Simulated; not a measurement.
# Rh4La2, HSE06: a self-consistent calculation at fixed positions

Program: an electronic-structure code (development build), plane waves with its own PAW datasets. The cell is a known structure type with other elements put in, at an estimated volume. It was generated, and needn't be a real material.

## Input

Lengths are in Å, energies in eV and positions fractional. Keys for the starting density, mixing and convergence are left out.

```yaml
crystal:
  lattice:
    - [0.0, 3.908276, 3.908276]
    - [3.908276, 0.0, 3.908276]
    - [3.908276, 3.908276, 0.0]
  atoms:
    - { symbol: Rh, position: [0.625, 0.625, 0.625] }
    - { symbol: Rh, position: [0.125, 0.625, 0.625] }
    - { symbol: Rh, position: [0.625, 0.625, 0.125] }
    - { symbol: Rh, position: [0.625, 0.125, 0.625] }
    - { symbol: La, position: [0.0, 0.0, 0.0] }
    - { symbol: La, position: [0.25, 0.25, 0.25] }
kpoints:
  mp_grid: { grid: [2, 2, 2], shift: [0, 0, 0] }
magnetization:
  spin_polarized: false
scf:
  occupations: { method: gaussian, width: 0.0636 }
hamiltonian:
  pseudopotentials: { kind: paw }
  xc: hse06
basis:
  ecutwfc: 420
```

## Result

The hybrid ran on the mesh above. Its free energy and density were then corrected to a 4×4×4 mesh, by adding the change that a PBE run showed between the two meshes.

- Free energy: -38132.4526 eV per cell, -6355.4088 eV per atom (its zero depends on the PAW datasets)
- Valence electrons: 90
- k-points at the start of the run: 3
- Spin: not polarised

Electrons near each atom are the smooth valence density's integral over a sphere (radii in Å: Rh 1.40, La 1.40). The spheres may overlap, only waves up to 11 Å⁻¹ are summed, and the values aren't ionic charges.

| Atom | Electrons |
|---|---|
| Rh 1 | 16.26 |
| Rh 2 | 16.26 |
| Rh 3 | 16.26 |
| Rh 4 | 16.26 |
| La 5 | 8.22 |
| La 6 | 8.22 |

Long-wave Fourier components of the smooth valence density, as its integral over the cell times exp(-iG·r), in electrons:

| h k l | d, Å | Re | Im |
|---|---|---|---|
| 0 1 0 | 4.513 | -12.8 | 12.8 |
| 1 0 0 | 4.513 | -12.8 | 12.8 |
| 0 0 1 | 4.513 | -12.8 | 12.8 |
| 1 1 1 | 4.513 | -12.8 | -12.8 |
| 0 1 -1 | 2.764 | 6.66 | 0.00 |
| 1 0 -1 | 2.764 | 6.66 | 0.00 |
| 1 2 1 | 2.764 | 6.66 | 0.00 |
| 1 -1 0 | 2.764 | 6.66 | 0.00 |
| 2 1 1 | 2.764 | 6.66 | 0.00 |
| 1 1 2 | 2.764 | 6.66 | 0.00 |
| 0 2 1 | 2.357 | 14.2 | 14.2 |
| 1 2 0 | 2.357 | 14.2 | 14.2 |
| 2 0 1 | 2.357 | 14.2 | 14.2 |
| 2 1 0 | 2.357 | 14.2 | 14.2 |

This state isn't known to be the ground state.
